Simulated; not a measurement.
# BaFe2Re2, LDA with spin-orbit coupling: a self-consistent calculation at fixed positions

Program: an electronic-structure code (development build), plane waves with its own PAW datasets. The cell is a known structure type with other elements put in, at an estimated volume. It was generated, and needn't be a real material.

## Input

Lengths are in Å, energies in eV and positions fractional. Keys for the starting density, mixing and convergence are left out.

```yaml
crystal:
  lattice:
    - [-2.665286, 2.646627, 0.0]
    - [0.0, 2.646627, 6.152675]
    - [2.665286, 2.646627, 0.0]
  atoms:
    - { symbol: Ba, position: [0.0, 0.0, 0.0] }
    - { symbol: Fe, position: [0.75, 0.5, 0.25] }
    - { symbol: Fe, position: [0.25, 0.5, 0.75] }
    - { symbol: Re, position: [0.64583, 0.70834, 0.64583] }
    - { symbol: Re, position: [0.35417, 0.29166, 0.35417] }
kpoints:
  mp_grid: { grid: [5, 3, 5], shift: [0.5, 0.5, 0.5] }
magnetization:
  noncollinear: true
  spin_orbit: true
scf:
  occupations: { method: fermi_dirac }
hamiltonian:
  pseudopotentials: { kind: paw_fr }
  xc: lda
basis:
  ecutwfc: 420
```

## Result

- Free energy: -35887.2230 eV per cell, -7177.4446 eV per atom (its zero depends on the PAW datasets)
- Energy extrapolated to zero smearing: -35887.1032 eV per cell
- Valence electrons: 72
- k-points at the start of the run: 24
- Spin: spinor wavefunctions, with every site's spin moment under 0.01 μB

Electrons near each atom are the smooth valence density's integral over a sphere (radii in Å: Ba 1.40, Fe 1.40, Re 1.40). The spheres may overlap, only waves up to 11 Å⁻¹ are summed, and the values aren't ionic charges.

| Atom | Electrons |
|---|---|
| Ba 1 | 7.55 |
| Fe 2 | 16.87 |
| Fe 3 | 16.87 |
| Re 4 | 14.03 |
| Re 5 | 14.03 |

Long-wave Fourier components of the smooth valence density, as its integral over the cell times exp(-iG·r), in electrons:

| h k l | d, Å | Re | Im |
|---|---|---|---|
| 0 1 0 | 6.153 | -28.5 | 0.00 |
| 0 0 1 | 3.592 | -7.24 | 0.00 |
| 0 1 1 | 3.592 | -7.24 | 0.00 |
| 1 0 0 | 3.592 | -7.24 | 0.00 |
| 1 1 0 | 3.592 | -7.24 | 0.00 |
| 0 2 0 | 3.076 | 12.3 | 0.00 |
| 0 1 -1 | 2.770 | 16.7 | 0.00 |
| 0 2 1 | 2.770 | 16.7 | 0.00 |
| 1 2 0 | 2.770 | 16.7 | 0.00 |
| 1 -1 0 | 2.770 | 16.7 | 0.00 |
| 1 0 -1 | 2.665 | -4.29 | 0.00 |
| 1 1 1 | 2.647 | -4.36 | 0.00 |
| 1 1 -1 | 2.446 | 18.8 | 0.00 |
| 1 -1 -1 | 2.446 | 18.8 | 0.00 |

This state isn't known to be the ground state.
